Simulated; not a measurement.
# Cd2Se2O6, BLYP: a self-consistent calculation at fixed positions

Program: an electronic-structure code (development build), plane waves with its own PAW datasets. The cell is a known structure type with other elements put in, at an estimated volume. It was generated, and needn't be a real material.

## Input

Lengths are in Å, energies in eV and positions fractional. Keys for the starting density, mixing and convergence are left out.

```yaml
crystal:
  lattice:
    - [4.38947, 0.0, 0.0]
    - [0.0, 5.326545, 0.0]
    - [-1.825238, 0.0, 6.143403]
  atoms:
    - { symbol: Cd, position: [0.6386, 0.25, 0.3011] }
    - { symbol: Cd, position: [0.3614, 0.75, 0.6989] }
    - { symbol: Se, position: [0.0847, 0.75, 0.1634] }
    - { symbol: Se, position: [0.9153, 0.25, 0.8366] }
    - { symbol: O, position: [0.704, 0.75, 0.124] }
    - { symbol: O, position: [0.296, 0.25, 0.876] }
    - { symbol: O, position: [0.199, 0.512, 0.338] }
    - { symbol: O, position: [0.801, 0.012, 0.662] }
    - { symbol: O, position: [0.801, 0.488, 0.662] }
    - { symbol: O, position: [0.199, 0.988, 0.338] }
kpoints:
  mp_grid: { grid: [4, 4, 3], shift: [0.0, 0.5, 0.5] }
magnetization:
  spin_polarized: false
scf:
  occupations: { method: gaussian, width: 0.0555 }
  lower_state_search: "off"
hamiltonian:
  pseudopotentials: { kind: paw }
  xc: blyp
basis:
  ecutwfc: 420
```

## Result

- Free energy: -30909.1809 eV per cell, -3090.9181 eV per atom (its zero depends on the PAW datasets)
- Energy extrapolated to zero smearing: -30909.1809 eV per cell
- Valence electrons: 108
- k-points at the start of the run: 14
- Spin: not polarised

Electrons near each atom are the smooth valence density's integral over a sphere (radii in Å: Cd 1.40, Se 1.40, O 0.95). The spheres may overlap, only waves up to 11 Å⁻¹ are summed, and the values aren't ionic charges.

| Atom | Electrons |
|---|---|
| Cd 1 | 18.34 |
| Cd 2 | 18.34 |
| Se 3 | 17.40 |
| Se 4 | 17.40 |
| O 5 | 5.83 |
| O 6 | 5.83 |
| O 7 | 5.77 |
| O 8 | 5.77 |
| O 9 | 5.77 |
| O 10 | 5.77 |

Long-wave Fourier components of the smooth valence density, as its integral over the cell times exp(-iG·r), in electrons:

| h k l | d, Å | Re | Im |
|---|---|---|---|
| 0 0 1 | 6.143 | -0.42 | 0.00 |
| 1 0 0 | 4.208 | 4.73 | 0.00 |
| 1 0 -1 | 4.051 | 9.68 | 0.00 |
| 1 1 0 | 3.302 | 25.4 | 0.00 |
| 1 -1 0 | 3.302 | -25.4 | 0.00 |
| 1 1 -1 | 3.224 | -39.8 | 0.00 |
| 1 -1 -1 | 3.224 | 39.8 | 0.00 |
| 1 0 1 | 3.086 | 12.1 | 0.00 |
| 0 0 2 | 3.072 | -39.6 | 0.00 |
| 1 0 -2 | 2.906 | 1.05 | 0.00 |
| 1 1 1 | 2.670 | 21.3 | 0.00 |
| 1 -1 1 | 2.670 | -21.3 | 0.00 |
| 0 2 0 | 2.663 | -36.4 | 0.00 |
| 0 1 2 | 2.661 | 39.4 | 0.00 |

This state isn't known to be the ground state.
